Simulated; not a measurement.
# RhYbO2, r2SCAN with spin-orbit coupling: a self-consistent calculation at fixed positions

Program: an electronic-structure code (development build), plane waves with its own PAW datasets. The cell is a known structure type with other elements put in, at an estimated volume. It was generated, and needn't be a real material.

## Input

Lengths are in Å, energies in eV and positions fractional. Keys for the starting density, mixing and convergence are left out.

```yaml
crystal:
  lattice:
    - [3.323493, 0.0, 0.0]
    - [-1.661746, 2.878233, 0.0]
    - [-1.661746, 0.959411, 5.245693]
  atoms:
    - { symbol: Rh, position: [0.0, 0.0, 0.0] }
    - { symbol: Yb, position: [0.5, 0.5, 0.5] }
    - { symbol: O, position: [0.25, 0.75, 0.75] }
    - { symbol: O, position: [0.75, 0.25, 0.25] }
kpoints:
  mp_grid: { grid: [6, 6, 4], shift: [0.5, 0.5, 0.0] }
magnetization:
  noncollinear: true
  spin_orbit: true
scf:
  occupations: { method: fermi_dirac }
hamiltonian:
  pseudopotentials: { kind: paw_fr }
  xc: r2scan
basis:
  ecutwfc: 500
```

## Result

- Free energy: -21329.0588 eV per cell, -5332.2647 eV per atom (its zero depends on the PAW datasets)
- Energy extrapolated to zero smearing: -21328.9452 eV per cell
- Valence electrons: 53
- k-points at the start of the run: 45
- Spin: spinor wavefunctions, with every site's spin moment under 0.01 μB

Electrons near each atom are the smooth valence density's integral over a sphere (radii in Å: Rh 1.40, Yb 1.40, O 0.95). The spheres may overlap, only waves up to 11 Å⁻¹ are summed, and the values aren't ionic charges.

| Atom | Electrons |
|---|---|
| Rh 1 | 15.98 |
| Yb 2 | 22.25 |
| O 3 | 5.67 |
| O 4 | 5.67 |

Long-wave Fourier components of the smooth valence density, as its integral over the cell times exp(-iG·r), in electrons:

| h k l | d, Å | Re | Im |
|---|---|---|---|
| 0 0 1 | 5.246 | -6.26 | 0.00 |
| 1 0 0 | 2.831 | -5.66 | 0.00 |
| 1 -1 -1 | 2.831 | -5.66 | 0.00 |
| 0 1 0 | 2.831 | -5.66 | 0.00 |
| 1 0 -1 | 2.703 | 16.9 | 0.00 |
| 0 1 1 | 2.703 | 16.9 | 0.00 |
| 1 -1 0 | 2.703 | 16.9 | 0.00 |
| 0 0 2 | 2.623 | 16.4 | 0.00 |
| 1 0 1 | 2.323 | 29.3 | 0.00 |
| 1 -1 -2 | 2.323 | 29.3 | 0.00 |
| 0 1 -1 | 2.323 | 29.3 | 0.00 |
| 1 0 -2 | 2.124 | -5.17 | 0.00 |
| 0 1 2 | 2.124 | -5.17 | 0.00 |
| 1 -1 1 | 2.124 | -5.17 | 0.00 |

A later search on this cell and these settings reached a state 134 meV per atom lower, so the state above isn't the ground state.
